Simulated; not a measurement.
# Li2SnAu, HSE06: a self-consistent calculation at fixed positions

Program: an electronic-structure code (development build), plane waves with its own PAW datasets. The cell is a known structure type with other elements put in, at an estimated volume. It was generated, and needn't be a real material.

## Input

Lengths are in Å, energies in eV and positions fractional. Keys for the starting density, mixing and convergence are left out.

```yaml
crystal:
  lattice:
    - [0.0, 3.256444, 3.256444]
    - [3.256444, 0.0, 3.256444]
    - [3.256444, 3.256444, 0.0]
  atoms:
    - { symbol: Li, position: [0.25, 0.25, 0.25] }
    - { symbol: Li, position: [0.75, 0.75, 0.75] }
    - { symbol: Sn, position: [0.5, 0.5, 0.5] }
    - { symbol: Au, position: [0.0, 0.0, 0.0] }
kpoints:
  mp_grid: { grid: [3, 3, 3], shift: [0, 0, 0] }
magnetization:
  spin_polarized: false
scf:
  occupations: { method: fermi_dirac, width: 0.0144 }
hamiltonian:
  pseudopotentials: { kind: paw }
  xc: hse06
basis:
  ecutwfc: 420
```

## Result

The hybrid ran on the mesh above. Its free energy and density were then corrected to a 5×5×5 mesh, by adding the change that a PBE run showed between the two meshes.

- Free energy: -19591.7792 eV per cell, -4897.9448 eV per atom (its zero depends on the PAW datasets)
- Valence electrons: 39
- k-points at the start of the run: 4
- Spin: not polarised

Electrons near each atom are the smooth valence density's integral over a sphere (radii in Å: Li 1.40, Sn 1.40, Au 1.40). The spheres may overlap, only waves up to 11 Å⁻¹ are summed, and the values aren't ionic charges.

| Atom | Electrons |
|---|---|
| Li 1 | 2.87 |
| Li 2 | 2.87 |
| Sn 3 | 12.18 |
| Au 4 | 17.79 |

Long-wave Fourier components of the smooth valence density, as the integral over the cell of the density times exp(-iG·r), in electrons:

| h k l | d, Å | Re | Im |
|---|---|---|---|
| 0 0 1 | 3.760 | 4.23 | 0.00 |
| 0 1 0 | 3.760 | 4.23 | 0.00 |
| 1 0 0 | 3.760 | 4.23 | 0.00 |
| 1 1 1 | 3.760 | 4.23 | 0.00 |
| 0 1 1 | 3.256 | 17.4 | 0.00 |
| 1 0 1 | 3.256 | 17.4 | 0.00 |
| 1 1 0 | 3.256 | 17.4 | 0.00 |
| 0 1 -1 | 2.303 | 18.1 | 0.00 |
| 1 0 -1 | 2.303 | 18.1 | 0.00 |
| 1 1 2 | 2.303 | 18.1 | 0.00 |
| 1 2 1 | 2.303 | 18.1 | 0.00 |
| 1 -1 0 | 2.303 | 18.1 | 0.00 |
| 2 1 1 | 2.303 | 18.1 | 0.00 |
| 0 1 2 | 1.964 | 1.74 | 0.00 |

This state isn't known to be the ground state.
